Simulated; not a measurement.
# O10Gd3Re2, a composed functional: a self-consistent calculation at fixed positions

Program: an electronic-structure code (development build), plane waves with its own PAW datasets. The cell is a known structure type with other elements put in, at an estimated volume. It was generated, and needn't be a real material.

## Input

Lengths are in Å, energies in eV and positions fractional. Keys for the starting density, mixing and convergence are left out.

```yaml
crystal:
  lattice:
    - [3.868913, 3.851774, 0.0]
    - [3.868913, -3.851774, 0.0]
    - [2.993239, 0.0, -6.292406]
  atoms:
    - { symbol: O, position: [0.6754, 0.6754, 0.5267] }
    - { symbol: O, position: [0.3246, 0.3246, 0.4733] }
    - { symbol: O, position: [0.9037, 0.9037, 0.7189] }
    - { symbol: O, position: [0.0963, 0.0963, 0.2811] }
    - { symbol: Gd, position: [0.25651, 0.74349, 0.5] }
    - { symbol: Gd, position: [0.74349, 0.25651, 0.5] }
    - { symbol: O, position: [0.4013, 0.8717, 0.7878] }
    - { symbol: O, position: [0.1283, 0.5987, 0.2122] }
    - { symbol: O, position: [0.5987, 0.1283, 0.2122] }
    - { symbol: O, position: [0.8717, 0.4013, 0.7878] }
    - { symbol: Gd, position: [0.0, 0.0, 0.0] }
    - { symbol: Re, position: [0.63546, 0.63546, 0.82572] }
    - { symbol: Re, position: [0.36454, 0.36454, 0.17428] }
    - { symbol: O, position: [0.6455, 0.6455, 0.0978] }
    - { symbol: O, position: [0.3545, 0.3545, 0.9022] }
kpoints:
  mp_grid: { grid: [4, 4, 3], shift: [0.5, 0.5, 0.0] }
magnetization:
  spin_polarized: false
scf:
  occupations: { method: fermi_dirac }
  lower_state_search: "off"
hamiltonian:
  pseudopotentials: { kind: paw }
  xc:
    exchange: { pbe: { weight: 1.0, kappa: 0.63, mu: 0.1017 } }
    correlation: pbesol
basis:
  ecutwfc: 420
```

## Result

- Free energy: -54577.1507 eV per cell, -3638.4767 eV per atom (its zero depends on the PAW datasets)
- Energy extrapolated to zero smearing: -54575.8196 eV per cell
- Valence electrons: 144
- k-points at the start of the run: 16
- Spin: not polarised

Electrons near each atom are the smooth valence density's integral over a sphere (radii in Å: O 0.95, Gd 1.40, Re 1.40). The spheres may overlap, only waves up to 11 Å⁻¹ are summed, and the values aren't ionic charges.

| Atom | Electrons |
|---|---|
| O 1 | 5.69 |
| O 2 | 5.69 |
| O 3 | 5.77 |
| O 4 | 5.77 |
| Gd 5 | 15.76 |
| Gd 6 | 15.76 |
| O 7 | 5.73 |
| O 8 | 5.73 |
| O 9 | 5.73 |
| O 10 | 5.73 |
| Gd 11 | 15.74 |
| Re 12 | 15.22 |
| Re 13 | 15.22 |
| O 14 | 5.74 |
| O 15 | 5.74 |

Long-wave Fourier components of the smooth valence density, as its integral over the cell times exp(-iG·r), in electrons:

| h k l | d, Å | Re | Im |
|---|---|---|---|
| 0 0 1 | 6.292 | -2.74 | 0.00 |
| 0 1 0 | 5.176 | -6.18 | 0.00 |
| 1 0 0 | 5.176 | -6.18 | 0.00 |
| 0 1 1 | 4.820 | -13.6 | 0.00 |
| 1 0 1 | 4.820 | -13.6 | 0.00 |
| 1 -1 0 | 3.852 | 18.1 | 0.00 |
| 1 1 1 | 3.832 | 12.2 | 0.00 |
| 1 1 0 | 3.494 | 25.4 | 0.00 |
| 0 1 -1 | 3.489 | 20.8 | 0.00 |
| 1 0 -1 | 3.489 | 20.8 | 0.00 |
| 1 -1 1 | 3.285 | 33.8 | 0.00 |
| 1 -1 -1 | 3.285 | 33.8 | 0.00 |
| 0 1 2 | 3.174 | 5.13 | 0.00 |
| 1 0 2 | 3.174 | 5.13 | 0.00 |

This state isn't known to be the ground state.
